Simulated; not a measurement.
# Be2K2O8Pb, r2SCAN: a self-consistent calculation at fixed positions

Program: an electronic-structure code (development build), plane waves with its own PAW datasets. The cell is a known structure type with other elements put in, then strained and with its atoms displaced. It was generated, and needn't be a real material.

## Input

Lengths are in Å, energies in eV and positions fractional. Keys for the starting density, mixing and convergence are left out.

```yaml
crystal:
  lattice:
    - [5.170153, -0.064061, 0.021193]
    - [-2.640555, 4.531944, -0.000398]
    - [-2.577021, 1.54675, 6.696227]
  atoms:
    - { symbol: Be, position: [0.409203, 0.567107, 0.231852] }
    - { symbol: Be, position: [0.607534, 0.391717, 0.803516] }
    - { symbol: K, position: [0.212168, 0.806975, 0.608197] }
    - { symbol: K, position: [0.771027, 0.190015, 0.377812] }
    - { symbol: O, position: [0.362257, 0.66651, 0.009914] }
    - { symbol: O, position: [0.658724, 0.318781, 0.009489] }
    - { symbol: Pb, position: [0.97488, 0.980442, 0.986463] }
    - { symbol: O, position: [0.261194, 0.727303, 0.282151] }
    - { symbol: O, position: [0.316904, 0.272335, 0.287337] }
    - { symbol: O, position: [0.747819, 0.730955, 0.288847] }
    - { symbol: O, position: [0.686506, 0.275412, 0.692691] }
    - { symbol: O, position: [0.220201, 0.236632, 0.695245] }
    - { symbol: O, position: [0.772225, 0.750874, 0.720376] }
kpoints:
  mp_grid: { grid: [4, 4, 3], shift: [0.5, 0.5, 0.5] }
magnetization:
  spin_polarized: false
scf:
  occupations: { method: fermi_dirac }
  lower_state_search: "off"
hamiltonian:
  pseudopotentials: { kind: paw }
  xc: r2scan
basis:
  ecutwfc: 500
```

## Result

- Free energy: -19726.5934 eV per cell, -1517.4303 eV per atom (its zero depends on the PAW datasets)
- Energy extrapolated to zero smearing: -19726.2832 eV per cell
- Valence electrons: 84
- k-points at the start of the run: 24
- Spin: not polarised

Electrons near each atom are the smooth valence density's integral over a sphere (radii in Å: Be 1.31, K 1.40, O 0.95, Pb 1.40). The spheres may overlap, only waves up to 11 Å⁻¹ are summed, and the values aren't ionic charges.

| Atom | Electrons |
|---|---|
| Be 1 | 7.52 |
| Be 2 | 6.43 |
| K 3 | 7.97 |
| K 4 | 8.00 |
| O 5 | 5.48 |
| O 6 | 5.60 |
| Pb 7 | 11.63 |
| O 8 | 5.48 |
| O 9 | 5.64 |
| O 10 | 5.53 |
| O 11 | 5.56 |
| O 12 | 5.43 |
| O 13 | 5.53 |

Long-wave Fourier components of the smooth valence density, as its integral over the cell times exp(-iG·r), in electrons:

| h k l | d, Å | Re | Im |
|---|---|---|---|
| 0 0 1 | 6.703 | 3.32 | -0.69 |
| 1 -1 -1 | 4.415 | 2.93 | 0.09 |
| 0 1 0 | 4.386 | 5.47 | 0.78 |
| 1 0 0 | 4.339 | 1.24 | 2.31 |
| 1 -1 0 | 4.138 | 5.70 | -3.62 |
| 0 1 1 | 4.114 | 3.83 | 4.58 |
| 1 0 -1 | 4.044 | 4.09 | -1.52 |
| 1 -1 -2 | 3.358 | -0.35 | 0.93 |
| 0 0 2 | 3.352 | -6.91 | -0.96 |
| 0 1 -1 | 3.345 | -1.39 | -0.77 |
| 1 0 1 | 3.341 | -0.96 | 5.45 |
| 1 -1 1 | 3.015 | 14.1 | 3.71 |
| 0 1 2 | 3.005 | 9.95 | 1.24 |
| 1 0 -2 | 2.966 | 12.2 | 0.07 |

This state isn't known to be the ground state.
